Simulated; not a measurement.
# Cr4O6, PBEsol: a self-consistent calculation at fixed positions

Program: an electronic-structure code (development build), plane waves with its own PAW datasets. The cell is strained, with displaced atoms. It was generated, and needn't be a real material.

## Input

Lengths are in Å, energies in eV and positions fractional. Keys for the starting density, mixing and convergence are left out.

```yaml
crystal:
  lattice:
    - [5.57030013, 0.00324737, 0.03572336]
    - [3.19764889, 4.35725676, 0.13011462]
    - [3.22320807, 1.69150969, 4.23670933]
  atoms:
    - { symbol: Cr, position: [0.10050082, 0.09950498, 0.09918469] }
    - { symbol: Cr, position: [0.39736841, 0.40019014, 0.40246665] }
    - { symbol: Cr, position: [0.90456554, 0.90116927, 0.89523539] }
    - { symbol: Cr, position: [0.6003625, 0.59762614, 0.59939468] }
    - { symbol: O, position: [0.70277231, 0.79360679, 0.2524266] }
    - { symbol: O, position: [0.24763268, 0.70486288, 0.80057419] }
    - { symbol: O, position: [0.80570265, 0.247866, 0.69821149] }
    - { symbol: O, position: [0.30108921, 0.19896574, 0.75153876] }
    - { symbol: O, position: [0.74943902, 0.29540973, 0.20166024] }
    - { symbol: O, position: [0.20089894, 0.74766316, 0.3010981] }
kpoints:
  mp_grid: { grid: [4, 5, 4], shift: [0.5, 0.0, 0.0] }
magnetization:
  spin_polarized: true
  magnetic_field: 187.28
scf:
  occupations: { method: fermi_dirac }
hamiltonian:
  pseudopotentials: { kind: paw }
  xc: pbesol
basis:
  ecutwfc: 420
```

## Result

- Free energy: -16739.5693 eV per cell, -1673.9569 eV per atom (its zero depends on the PAW datasets)
- Energy extrapolated to zero smearing: -16739.4519 eV per cell
- Valence electrons: 92
- k-points at the start of the run: 40
- Spin: collinear
- Total spin moment of the cell: about 0.3 μB

Electrons near each atom are the smooth valence density's integral over a sphere (radii in Å: Cr 1.40, O 0.95). The spheres may overlap, only waves up to 11 Å⁻¹ are summed, and the values aren't ionic charges. The spin moments are the program's own, from other spheres that don't overlap.

| Atom | Electrons | Spin moment, μB |
|---|---|---|
| Cr 1 | 18.56 | 0.04 |
| Cr 2 | 18.61 | 0.04 |
| Cr 3 | 18.68 | 0.04 |
| Cr 4 | 18.55 | 0.04 |
| O 5 | 6.38 | 0.00 |
| O 6 | 6.39 | 0.00 |
| O 7 | 6.68 | 0.00 |
| O 8 | 6.43 | 0.00 |
| O 9 | 6.32 | 0.00 |
| O 10 | 6.66 | 0.00 |

Long-wave Fourier components of the smooth valence density, as its integral over the cell times exp(-iG·r), in electrons:

| h k l | d, Å | Re | Im |
|---|---|---|---|
| 1 1 1 | 4.709 | 0.14 | 0.06 |
| 1 0 0 | 4.206 | 0.54 | -0.44 |
| 0 0 1 | 4.172 | -0.45 | 0.38 |
| 0 1 0 | 4.002 | 0.08 | -0.09 |
| 0 1 1 | 3.713 | 22.2 | 0.44 |
| 1 0 1 | 3.673 | 22.1 | -0.01 |
| 1 1 0 | 3.655 | 22.2 | -0.13 |
| 1 1 2 | 2.771 | -36.0 | -0.33 |
| 2 1 1 | 2.766 | -35.8 | 0.42 |
| 1 2 1 | 2.664 | -35.0 | -0.27 |
| 1 0 -1 | 2.550 | 25.0 | -0.62 |
| 1 -1 0 | 2.476 | 24.6 | -0.28 |
| 0 1 -1 | 2.445 | 24.5 | -0.42 |
| 2 1 2 | 2.384 | -0.02 | 0.20 |

This state isn't known to be the ground state.
